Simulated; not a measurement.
# Pb6Sr4, r2SCAN: a self-consistent calculation at fixed positions

Program: an electronic-structure code (development build), plane waves with its own PAW datasets. The cell is strained, with displaced atoms. It was generated, and needn't be a real material.

## Input

Lengths are in Å, energies in eV and positions fractional. Keys for the starting density, mixing and convergence are left out.

```yaml
crystal:
  lattice:
    - [8.36251, -0.01072, 0.199596]
    - [-0.01072, 8.476543, -0.027648]
    - [0.116485, -0.016135, 4.903937]
  atoms:
    - { symbol: Pb, position: [0.351306, 0.871839, 0.499433] }
    - { symbol: Pb, position: [0.128105, 0.412267, 0.546136] }
    - { symbol: Pb, position: [0.620292, 0.147609, 0.494253] }
    - { symbol: Pb, position: [0.864192, 0.64462, 0.430731] }
    - { symbol: Pb, position: [0.014301, 0.963096, 0.533184] }
    - { symbol: Pb, position: [0.518768, 0.53809, 0.578791] }
    - { symbol: Sr, position: [0.200123, 0.650726, 0.061809] }
    - { symbol: Sr, position: [0.333382, 0.140993, 0.995467] }
    - { symbol: Sr, position: [0.858599, 0.328374, 0.032382] }
    - { symbol: Sr, position: [0.688631, 0.78636, 0.023889] }
kpoints:
  mp_grid: { grid: [2, 2, 4], shift: [0.0, 0.5, 0.5] }
magnetization:
  spin_polarized: false
scf:
  occupations: { method: gaussian, width: 0.256 }
  lower_state_search: "off"
hamiltonian:
  pseudopotentials: { kind: paw }
  xc: r2scan
basis:
  ecutwfc: 500
```

## Result

- Free energy: -85749.6129 eV per cell, -8574.9613 eV per atom (its zero depends on the PAW datasets)
- Energy extrapolated to zero smearing: -85749.5040 eV per cell
- Valence electrons: 124
- k-points at the start of the run: 8
- Spin: not polarised

Electrons near each atom are the smooth valence density's integral over a sphere (radii in Å: Pb 1.40, Sr 1.40). The spheres may overlap, only waves up to 11 Å⁻¹ are summed, and the values aren't ionic charges.

| Atom | Electrons |
|---|---|
| Pb 1 | 12.18 |
| Pb 2 | 12.15 |
| Pb 3 | 12.06 |
| Pb 4 | 12.26 |
| Pb 5 | 12.03 |
| Pb 6 | 12.03 |
| Sr 7 | 8.08 |
| Sr 8 | 8.00 |
| Sr 9 | 8.00 |
| Sr 10 | 8.07 |

Long-wave Fourier components of the smooth valence density, as the integral over the cell of the density times exp(-iG·r), in electrons:

| h k l | d, Å | Re | Im |
|---|---|---|---|
| 0 1 0 | 8.476 | -3.97 | 9.51 |
| 1 0 0 | 8.355 | 0.95 | -1.77 |
| 1 -1 0 | 5.957 | -6.76 | -4.74 |
| 1 1 0 | 5.944 | -5.03 | -2.08 |
| 0 0 1 | 4.900 | -34.5 | 0.48 |
| 1 0 1 | 4.317 | 4.66 | -3.82 |
| 0 1 -1 | 4.254 | -5.99 | -4.38 |
| 0 2 0 | 4.238 | 4.24 | -4.71 |
| 0 1 1 | 4.230 | 3.78 | -5.80 |
| 2 0 0 | 4.178 | 1.29 | -1.10 |
| 1 0 -1 | 4.141 | -4.97 | 5.05 |
| 1 -1 1 | 3.858 | -7.06 | 12.8 |
| 1 1 1 | 3.836 | -6.54 | 2.34 |
| 1 -2 0 | 3.783 | -7.46 | -23.0 |

This state isn't known to be the ground state.
